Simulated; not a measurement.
# SnNCH5, r2SCAN: a self-consistent calculation at fixed positions

Program: an electronic-structure code (development build), plane waves with its own PAW datasets. The system is an isolated atom, molecule or cluster in a periodic box.

## Input

Lengths are in Å, energies in eV and positions fractional. Keys for the starting density, mixing and convergence are left out.

```yaml
crystal:
  lattice:
    - [16.53581, 0.0, 0.0]
    - [0.0, 14.743899, 0.0]
    - [0.0, 0.0, 14.557056]
  atoms:
    - { symbol: Sn, position: [0.575958074, 0.506590497, 0.497005314] }
    - { symbol: "N", position: [0.461601563, 0.536890054, 0.455347135] }
    - { symbol: C, position: [0.414990019, 0.577407603, 0.51900449] }
    - { symbol: H, position: [0.607482111, 0.552945632, 0.595621944] }
    - { symbol: H, position: [0.588118357, 0.399253564, 0.481789861] }
    - { symbol: H, position: [0.644011755, 0.551661427, 0.404378056] }
    - { symbol: H, position: [0.355988245, 0.600746436, 0.504004331] }
    - { symbol: H, position: [0.434806545, 0.597007898, 0.594038552] }
kpoints:
  mp_grid: { grid: [1, 1, 1], shift: [0.0, 0.0, 0.0] }
magnetization:
  spin_polarized: false
scf:
  occupations: { method: gaussian, width: 0.0242 }
  lower_state_search: "off"
hamiltonian:
  pseudopotentials: { kind: paw }
  xc: r2scan
basis:
  ecutwfc: 500
```

## Result

- Free energy: -6752.0720 eV per cell, -844.0090 eV per atom (its zero depends on the PAW datasets)
- Energy extrapolated to zero smearing: -6752.0720 eV per cell
- Valence electrons: 28
- k-points at the start of the run: 1
- Spin: not polarised

Electrons near each atom are the smooth valence density's integral over a sphere (radii in Å: Sn 1.40, N 1.02, C 1.06, H 0.66). The spheres may overlap, only waves up to 11 Å⁻¹ are summed, and the values aren't ionic charges.

| Atom | Electrons |
|---|---|
| Sn 1 | 12.64 |
| N 2 | 5.08 |
| C 3 | 4.49 |
| H 4 | 0.67 |
| H 5 | 0.71 |
| H 6 | 0.61 |
| H 7 | 0.92 |
| H 8 | 0.79 |

Long-wave Fourier components of the smooth valence density, as its integral over the cell times exp(-iG·r), in electrons:

| h k l | d, Å | Re | Im |
|---|---|---|---|
| 1 0 0 | 16.536 | -24.1 | 3.88 |
| 0 1 0 | 14.744 | -26.1 | 4.69 |
| 0 0 1 | 14.557 | -26.5 | -0.87 |
| 1 1 0 | 11.005 | 23.9 | -7.95 |
| 1 -1 0 | 11.005 | 21.1 | -0.12 |
| 1 0 1 | 10.926 | 23.2 | -2.86 |
| 1 0 -1 | 10.926 | 22.5 | -4.40 |
| 0 1 1 | 10.359 | 24.5 | -3.38 |
| 0 1 -1 | 10.359 | 25.0 | -5.26 |
| 1 1 1 | 8.778 | -22.9 | 6.72 |
| 1 1 -1 | 8.778 | -22.7 | 8.08 |
| 1 -1 1 | 8.778 | -20.5 | -0.80 |
| 1 -1 -1 | 8.778 | -19.5 | 1.18 |
| 2 0 0 | 8.268 | 14.2 | -6.07 |

This state isn't known to be the ground state.
